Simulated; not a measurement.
# Te2Rh2, revPBE: a self-consistent calculation at fixed positions

Program: an electronic-structure code (development build), plane waves with its own PAW datasets. The cell matches entry 4124647 of the Crystallography Open Database, at 1.033 times its volume per atom.

## Input

Lengths are in Å, energies in eV and positions fractional. Keys for the starting density, mixing and convergence are left out.

```yaml
crystal:
  lattice:
    - [4.03299764, 0.0, 0.0]
    - [-2.01649882, 3.49267704, 0.0]
    - [0.0, 0.0, 5.72099415]
  atoms:
    - { symbol: Te, position: [0.3333, 0.6667, 0.25] }
    - { symbol: Te, position: [0.6666, 0.3333, 0.75] }
    - { symbol: Rh, position: [0.0, 0.0, 0.0] }
    - { symbol: Rh, position: [0.0, 0.0, 0.5] }
kpoints:
  mp_grid: { grid: [5, 5, 3], shift: [0.0, 0.0, 0.0] }
magnetization:
  spin_polarized: false
scf:
  occupations: { method: fermi_dirac }
  lower_state_search: "off"
hamiltonian:
  pseudopotentials: { kind: paw }
  xc: revpbe
basis:
  ecutwfc: 420
```

## Result

- Free energy: -26790.0948 eV per cell, -6697.5237 eV per atom (its zero depends on the PAW datasets)
- Energy extrapolated to zero smearing: -26790.0407 eV per cell
- Valence electrons: 66
- k-points at the start of the run: 18
- Spin: not polarised

Electrons near each atom are the smooth valence density's integral over a sphere (radii in Å: Te 1.40, Rh 1.40). The spheres may overlap, only waves up to 11 Å⁻¹ are summed, and the values aren't ionic charges.

| Atom | Electrons |
|---|---|
| Te 1 | 14.16 |
| Te 2 | 14.16 |
| Rh 3 | 16.35 |
| Rh 4 | 16.35 |

Long-wave Fourier components of the smooth valence density, as its integral over the cell times exp(-iG·r), in electrons:

| h k l | d, Å | Re | Im |
|---|---|---|---|
| 1 0 0 | 3.493 | 13.5 | 0.00 |
| 1 -1 0 | 3.493 | 13.5 | 0.00 |
| 0 1 0 | 3.493 | 13.5 | 0.00 |
| 1 0 1 | 2.981 | -16.1 | -0.01 |
| 1 0 -1 | 2.981 | 16.1 | 0.01 |
| 1 -1 1 | 2.981 | 16.1 | 0.01 |
| 1 -1 -1 | 2.981 | -16.1 | -0.01 |
| 0 1 1 | 2.981 | 16.1 | 0.00 |
| 0 1 -1 | 2.981 | -16.1 | 0.00 |
| 0 0 2 | 2.861 | 2.80 | 0.00 |
| 1 0 2 | 2.213 | 22.3 | 0.00 |
| 1 0 -2 | 2.213 | 22.3 | 0.00 |
| 1 -1 2 | 2.213 | 22.3 | 0.00 |
| 1 -1 -2 | 2.213 | 22.3 | 0.00 |

This state isn't known to be the ground state.
